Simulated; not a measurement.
# Sr2O2Te2ScRh3B, PBE: a self-consistent calculation at fixed positions

Program: an electronic-structure code (development build), plane waves with its own PAW datasets. The cell is a stack of two films. It was generated, and needn't be a real material.

## Input

Lengths are in Å, energies in eV and positions fractional. Keys for the starting density, mixing and convergence are left out.

```yaml
crystal:
  lattice:
    - [4.107129, 0.023339, 0.00706]
    - [-0.023339, -4.096849, -0.003331]
    - [0.021374, 0.010085, 12.502772]
  atoms:
    - { symbol: Sr, position: [0.049668, 0.39424, 0.164146] }
    - { symbol: Sr, position: [0.54602, 0.882901, 0.569073] }
    - { symbol: O, position: [0.544926, 0.377509, 0.054552] }
    - { symbol: O, position: [0.051415, 0.899153, 0.058299] }
    - { symbol: Te, position: [0.037855, 0.391084, 0.444844] }
    - { symbol: Te, position: [0.551421, 0.901493, 0.286293] }
    - { symbol: Sc, position: [0.466462, 0.908144, 0.895941] }
    - { symbol: Rh, position: [0.48075, 0.420977, 0.74263] }
    - { symbol: Rh, position: [0.966832, 0.392974, 0.902136] }
    - { symbol: Rh, position: [0.981083, 0.894834, 0.7319] }
    - { symbol: B, position: [0.989165, 0.390252, 0.738813] }
kpoints:
  mp_grid: { grid: [5, 5, 2], shift: [0.5, 0.0, 0.5] }
magnetization:
  spin_polarized: false
scf:
  occupations: { method: fermi_dirac }
  lower_state_search: "off"
hamiltonian:
  pseudopotentials: { kind: paw }
  xc: pbe
basis:
  ecutwfc: 420
```

## Result

- Free energy: -43686.1145 eV per cell, -3971.4650 eV per atom (its zero depends on the PAW datasets)
- Energy extrapolated to zero smearing: -43685.9574 eV per cell
- Valence electrons: 129
- k-points at the start of the run: 25
- Spin: not polarised

Electrons near each atom are the smooth valence density's integral over a sphere (radii in Å: Sr 1.40, O 0.95, Te 1.40, Sc 1.40, Rh 1.40, B 1.15). The spheres may overlap, only waves up to 11 Å⁻¹ are summed, and the values aren't ionic charges.

| Atom | Electrons |
|---|---|
| Sr 1 | 8.19 |
| Sr 2 | 8.21 |
| O 3 | 5.42 |
| O 4 | 5.42 |
| Te 5 | 14.04 |
| Te 6 | 14.02 |
| Sc 7 | 9.38 |
| Rh 8 | 16.55 |
| Rh 9 | 16.15 |
| Rh 10 | 16.55 |
| B 11 | 3.39 |

Long-wave Fourier components of the smooth valence density, as its integral over the cell times exp(-iG·r), in electrons:

| h k l | d, Å | Re | Im |
|---|---|---|---|
| 0 0 1 | 12.503 | 8.45 | 23.1 |
| 0 0 2 | 6.251 | -16.6 | 12.4 |
| 0 0 3 | 4.168 | -1.56 | -12.1 |
| 1 0 0 | 4.107 | 7.33 | 1.78 |
| 0 1 0 | 4.097 | -5.75 | -4.14 |
| 1 0 1 | 3.906 | 3.00 | 3.57 |
| 1 0 -1 | 3.898 | 3.91 | -3.98 |
| 0 1 -1 | 3.895 | -4.04 | 0.25 |
| 0 1 1 | 3.891 | -3.03 | -9.38 |
| 1 0 2 | 3.438 | 10.5 | 1.10 |
| 0 1 -2 | 3.429 | -13.6 | -3.79 |
| 1 0 -2 | 3.427 | 12.5 | -6.76 |
| 0 1 2 | 3.424 | -2.71 | -14.2 |
| 0 0 4 | 3.126 | 13.4 | 9.32 |

This state isn't known to be the ground state.
